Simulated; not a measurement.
# Re2Se2O4Cl6, PBE: a self-consistent calculation at fixed positions

Program: an electronic-structure code (development build), plane waves with its own PAW datasets. The cell is a known structure type with other elements put in, then strained and with its atoms displaced. It was generated, and needn't be a real material.

## Input

Lengths are in Å, energies in eV and positions fractional. Keys for the starting density, mixing and convergence are left out.

```yaml
crystal:
  lattice:
    - [6.054124, 0.023583, 0.013175]
    - [-2.344795, 6.789507, -0.045028]
    - [-2.176292, -1.409743, 7.267094]
  atoms:
    - { symbol: Re, position: [0.298712, 0.806572, 0.151655] }
    - { symbol: Re, position: [0.695167, 0.194516, 0.843124] }
    - { symbol: Se, position: [0.390799, 0.75276, 0.770898] }
    - { symbol: Se, position: [0.615202, 0.247707, 0.225522] }
    - { symbol: O, position: [0.384043, 0.76614, 0.956949] }
    - { symbol: O, position: [0.614674, 0.232954, 0.035784] }
    - { symbol: O, position: [0.580014, 0.939076, 0.767865] }
    - { symbol: O, position: [0.412642, 0.05934, 0.233591] }
    - { symbol: Cl, position: [0.467154, 0.675686, 0.358147] }
    - { symbol: Cl, position: [0.529164, 0.323055, 0.643061] }
    - { symbol: Cl, position: [0.920764, 0.711583, 0.085832] }
    - { symbol: Cl, position: [0.077831, 0.278218, 0.909055] }
    - { symbol: Cl, position: [0.083041, 0.794362, 0.640089] }
    - { symbol: Cl, position: [0.930718, 0.202396, 0.363438] }
kpoints:
  mp_grid: { grid: [4, 3, 3], shift: [0.0, 0.0, 0.5] }
magnetization:
  spin_polarized: false
scf:
  occupations: { method: fermi_dirac }
  lower_state_search: "off"
hamiltonian:
  pseudopotentials: { kind: paw }
  xc: pbe
basis:
  ecutwfc: 420
```

## Result

- Free energy: -41401.4619 eV per cell, -2957.2473 eV per atom (its zero depends on the PAW datasets)
- Energy extrapolated to zero smearing: -41401.3341 eV per cell
- Valence electrons: 128
- k-points at the start of the run: 19
- Spin: not polarised

Electrons near each atom are the smooth valence density's integral over a sphere (radii in Å: Re 1.40, Se 1.40, O 0.95, Cl 1.28). The spheres may overlap, only waves up to 11 Å⁻¹ are summed, and the values aren't ionic charges.

| Atom | Electrons |
|---|---|
| Re 1 | 15.40 |
| Re 2 | 15.50 |
| Se 3 | 18.98 |
| Se 4 | 18.41 |
| O 5 | 6.42 |
| O 6 | 6.41 |
| O 7 | 6.41 |
| O 8 | 6.28 |
| Cl 9 | 6.44 |
| Cl 10 | 6.51 |
| Cl 11 | 6.51 |
| Cl 12 | 6.47 |
| Cl 13 | 6.46 |
| Cl 14 | 6.38 |

Long-wave Fourier components of the smooth valence density, as its integral over the cell times exp(-iG·r), in electrons:

| h k l | d, Å | Re | Im |
|---|---|---|---|
| 0 0 1 | 7.263 | 26.1 | 0.81 |
| 0 1 0 | 6.668 | 16.4 | -0.05 |
| 0 1 -1 | 5.472 | 15.6 | -0.13 |
| 1 0 0 | 5.415 | -37.3 | -0.54 |
| 1 0 -1 | 5.240 | -7.32 | 1.35 |
| 1 -1 0 | 5.235 | -52.4 | -0.27 |
| 1 -1 -1 | 4.620 | -1.81 | -0.44 |
| 0 1 1 | 4.495 | -4.15 | 0.19 |
| 1 -1 1 | 3.951 | -38.9 | -1.18 |
| 1 0 1 | 3.788 | -6.48 | -0.74 |
| 1 1 -1 | 3.754 | 1.37 | 0.31 |
| 0 0 2 | 3.632 | -30.5 | -0.05 |
| 1 0 -2 | 3.612 | 35.0 | -0.17 |
| 1 1 0 | 3.611 | 32.0 | -0.65 |

This state isn't known to be the ground state.
